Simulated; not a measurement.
# YOs2Si2, r2SCAN: a self-consistent calculation at fixed positions

Program: an electronic-structure code (development build), plane waves with its own PAW datasets. The cell is strained, with displaced atoms. It was generated, and needn't be a real material.

## Input

Lengths are in Å, energies in eV and positions fractional. Keys for the starting density, mixing and convergence are left out.

```yaml
crystal:
  lattice:
    - [0.022532, 4.218386, -0.007094]
    - [4.250794, 0.022532, 0.012687]
    - [2.121798, 2.12877, -5.001255]
  atoms:
    - { symbol: "Y", position: [0.985212, 0.040422, 0.998913] }
    - { symbol: Os, position: [0.719053, 0.266014, 0.488824] }
    - { symbol: Os, position: [0.267836, 0.8146, 0.456667] }
    - { symbol: Si, position: [0.363566, 0.388618, 0.27391] }
    - { symbol: Si, position: [0.599126, 0.575621, 0.780798] }
kpoints:
  mp_grid: { grid: [5, 5, 4], shift: [0.0, 0.0, 0.0] }
magnetization:
  spin_polarized: false
scf:
  occupations: { method: tetrahedron }
  lower_state_search: "off"
hamiltonian:
  pseudopotentials: { kind: paw }
  xc: r2scan
basis:
  ecutwfc: 500
```

## Result

- Free energy: -27935.4824 eV per cell, -5587.0965 eV per atom (its zero depends on the PAW datasets)
- Valence electrons: 51
- k-points at the start of the run: 51
- Spin: not polarised

Electrons near each atom are the smooth valence density's integral over a sphere (radii in Å: Y 1.40, Os 1.40, Si 1.40). The spheres may overlap, only waves up to 11 Å⁻¹ are summed, and the values aren't ionic charges.

| Atom | Electrons |
|---|---|
| Y 1 | 8.78 |
| Os 2 | 15.04 |
| Os 3 | 15.02 |
| Si 4 | 4.36 |
| Si 5 | 3.55 |

Long-wave Fourier components of the smooth valence density, as its integral over the cell times exp(-iG·r), in electrons:

| h k l | d, Å | Re | Im |
|---|---|---|---|
| 0 0 1 | 5.004 | -17.3 | -4.43 |
| 0 1 0 | 3.921 | 6.79 | -2.96 |
| 0 1 1 | 3.904 | 3.25 | -1.43 |
| 1 0 1 | 3.892 | 5.25 | 1.08 |
| 1 0 0 | 3.882 | 0.42 | 0.14 |
| 1 1 1 | 3.010 | -10.6 | 0.05 |
| 1 -1 0 | 2.978 | -10.4 | -3.57 |
| 0 1 -1 | 2.632 | 1.36 | 0.73 |
| 1 0 2 | 2.621 | 5.99 | 0.53 |
| 0 1 2 | 2.617 | 4.52 | -1.35 |
| 1 0 -1 | 2.612 | 9.10 | 0.09 |
| 1 1 0 | 2.582 | 18.7 | -3.68 |
| 1 1 2 | 2.577 | 19.0 | 1.35 |
| 1 -1 1 | 2.567 | 17.6 | 8.22 |

This state isn't known to be the ground state.
